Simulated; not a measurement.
# Al4H12, r2SCAN: a self-consistent calculation at fixed positions

Program: an electronic-structure code (development build), plane waves with its own PAW datasets. The cell is a slab in vacuum. It was generated, and needn't be a real material.

## Input

Lengths are in Å, energies in eV and positions fractional. Keys for the starting density, mixing and convergence are left out.

```yaml
crystal:
  lattice:
    - [4.858793, 0.0, 0.0]
    - [0.031915, 4.510046, 0.0]
    - [0.0, 0.0, 22.44432616]
  atoms:
    - { symbol: Al, position: [0.114276, 0.173158, 0.39820764] }
    - { symbol: Al, position: [0.542265, 0.642004, 0.54818039] }
    - { symbol: Al, position: [0.603284, 0.664567, 0.40559976] }
    - { symbol: Al, position: [0.022864, 0.133549, 0.55064911] }
    - { symbol: H, position: [0.810824, 0.954816, 0.38196874] }
    - { symbol: H, position: [0.216924, 0.447586, 0.53041025] }
    - { symbol: H, position: [0.940189, 0.449621, 0.4190965] }
    - { symbol: H, position: [0.336258, 0.935818, 0.56560912] }
    - { symbol: H, position: [0.080954, 0.023578, 0.47307878] }
    - { symbol: H, position: [0.492368, 0.507076, 0.62128513] }
    - { symbol: H, position: [0.435741, 0.35288, 0.41817073] }
    - { symbol: H, position: [0.849889, 0.82864, 0.56599193] }
    - { symbol: H, position: [0.324279, 0.847451, 0.37871487] }
    - { symbol: H, position: [0.727657, 0.305619, 0.52970947] }
    - { symbol: H, position: [0.565895, 0.762809, 0.47833264] }
    - { symbol: H, position: [0.972803, 0.251574, 0.62029217] }
kpoints:
  mp_grid: { grid: [4, 4, 1], shift: [0.0, 0.5, 0.0] }
magnetization:
  spin_polarized: false
scf:
  occupations: { method: methfessel_paxton, width: 0.15 }
  lower_state_search: "off"
hamiltonian:
  pseudopotentials: { kind: paw }
  xc: r2scan
efield:
  axis: 3
  dipole_correction: true
  amplitude: 0.192
basis:
  ecutwfc: 500
```

## Result

- Free energy: -2348.8678 eV per cell, -146.8042 eV per atom (its zero depends on the PAW datasets)
- Energy extrapolated to zero smearing: -2348.8664 eV per cell
- Valence electrons: 24
- k-points at the start of the run: 8
- Spin: not polarised

Electrons near each atom are the smooth valence density's integral over a sphere (radii in Å: Al 1.40, H 0.66). The spheres may overlap, only waves up to 11 Å⁻¹ are summed, and the values aren't ionic charges.

| Atom | Electrons |
|---|---|
| Al 1 | 2.18 |
| Al 2 | 2.31 |
| Al 3 | 2.24 |
| Al 4 | 2.41 |
| H 5 | 0.70 |
| H 6 | 0.70 |
| H 7 | 0.73 |
| H 8 | 0.72 |
| H 9 | 0.69 |
| H 10 | 0.58 |
| H 11 | 0.72 |
| H 12 | 0.74 |
| H 13 | 0.71 |
| H 14 | 0.73 |
| H 15 | 0.75 |
| H 16 | 0.63 |

Long-wave Fourier components of the smooth valence density, as the integral over the cell of the density times exp(-iG·r), in electrons:

| h k l | d, Å | Re | Im |
|---|---|---|---|
| 0 0 1 | 22.444 | -20.6 | -1.58 |
| 0 0 2 | 11.222 | 12.3 | 1.88 |
| 0 0 3 | 7.481 | -3.05 | -0.59 |
| 0 0 4 | 5.611 | -3.36 | -1.51 |
| 1 0 0 | 4.859 | 0.06 | 0.08 |
| 1 0 1 | 4.749 | -0.27 | -0.02 |
| 1 0 -1 | 4.749 | 0.20 | -0.18 |
| 0 1 0 | 4.510 | 0.23 | -0.11 |
| 0 0 5 | 4.489 | 5.38 | 3.23 |
| 1 0 2 | 4.459 | 0.30 | -0.04 |
| 1 0 -2 | 4.459 | -0.32 | 0.28 |
| 0 1 1 | 4.422 | 0.48 | -0.72 |
| 0 1 -1 | 4.422 | -0.73 | 0.87 |
| 0 1 2 | 4.185 | -0.84 | 0.91 |

This state isn't known to be the ground state.
